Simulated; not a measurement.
# Ag2Bi2K4, PBE: a self-consistent calculation at fixed positions

Program: an electronic-structure code (development build), plane waves with its own PAW datasets. The cell is a crystal's, with a point defect. It was generated, and needn't be a real material.

## Input

Lengths are in Å, energies in eV and positions fractional. Keys for the starting density, mixing and convergence are left out.

```yaml
crystal:
  lattice:
    - [5.174471, 4.058654, -0.032002]
    - [5.15562, -4.034898, -0.01791]
    - [0.029919, 0.010645, -6.01022]
  atoms:
    - { symbol: Ag, position: [0.238846, 0.769043, 0.751345] }
    - { symbol: Bi, position: [0.746176, 0.244086, 0.258219] }
    - { symbol: Ag, position: [0.496274, 0.468499, 0.002984] }
    - { symbol: Bi, position: [0.488032, 0.533845, 0.5131] }
    - { symbol: K, position: [0.679383, 0.949443, 0.724174] }
    - { symbol: K, position: [0.330709, 0.013007, 0.204674] }
    - { symbol: K, position: [0.039228, 0.676794, 0.237272] }
    - { symbol: K, position: [0.02801, 0.292692, 0.767018] }
kpoints:
  mp_grid: { grid: [3, 3, 3], shift: [0.5, 0.0, 0.0] }
magnetization:
  spin_polarized: false
scf:
  occupations: { method: fermi_dirac }
  lower_state_search: "off"
hamiltonian:
  pseudopotentials: { kind: paw }
  xc: pbe
basis:
  ecutwfc: 420
```

## Result

- Free energy: -46124.5402 eV per cell, -5765.5675 eV per atom (its zero depends on the PAW datasets)
- Energy extrapolated to zero smearing: -46124.5287 eV per cell
- Valence electrons: 104
- k-points at the start of the run: 14
- Spin: not polarised

Electrons near each atom are the smooth valence density's integral over a sphere (radii in Å: Ag 1.40, Bi 1.40, K 1.40). The spheres may overlap, only waves up to 11 Å⁻¹ are summed, and the values aren't ionic charges.

| Atom | Electrons |
|---|---|
| Ag 1 | 18.25 |
| Bi 2 | 13.14 |
| Ag 3 | 18.21 |
| Bi 4 | 13.12 |
| K 5 | 7.86 |
| K 6 | 7.87 |
| K 7 | 7.88 |
| K 8 | 7.86 |

Long-wave Fourier components of the smooth valence density, as the integral over the cell of the density times exp(-iG·r), in electrons:

| h k l | d, Å | Re | Im |
|---|---|---|---|
| 1 0 0 | 6.385 | -21.2 | -8.71 |
| 0 1 0 | 6.357 | -17.4 | 4.85 |
| 0 0 1 | 6.010 | 6.24 | 5.36 |
| 1 1 0 | 5.165 | 42.8 | 1.65 |
| 1 0 1 | 4.396 | 10.9 | -1.96 |
| 0 1 1 | 4.374 | -21.2 | -3.46 |
| 0 1 -1 | 4.360 | 12.8 | -7.23 |
| 1 0 -1 | 4.357 | -18.6 | -4.11 |
| 1 -1 0 | 4.047 | -8.53 | -0.33 |
| 1 1 1 | 3.936 | 7.28 | 5.41 |
| 1 1 -1 | 3.898 | -0.20 | -0.78 |
| 1 -1 1 | 3.362 | -13.0 | -6.46 |
| 1 -1 -1 | 3.351 | 21.6 | -7.73 |
| 2 0 0 | 3.193 | 3.49 | -4.36 |

This state isn't known to be the ground state.
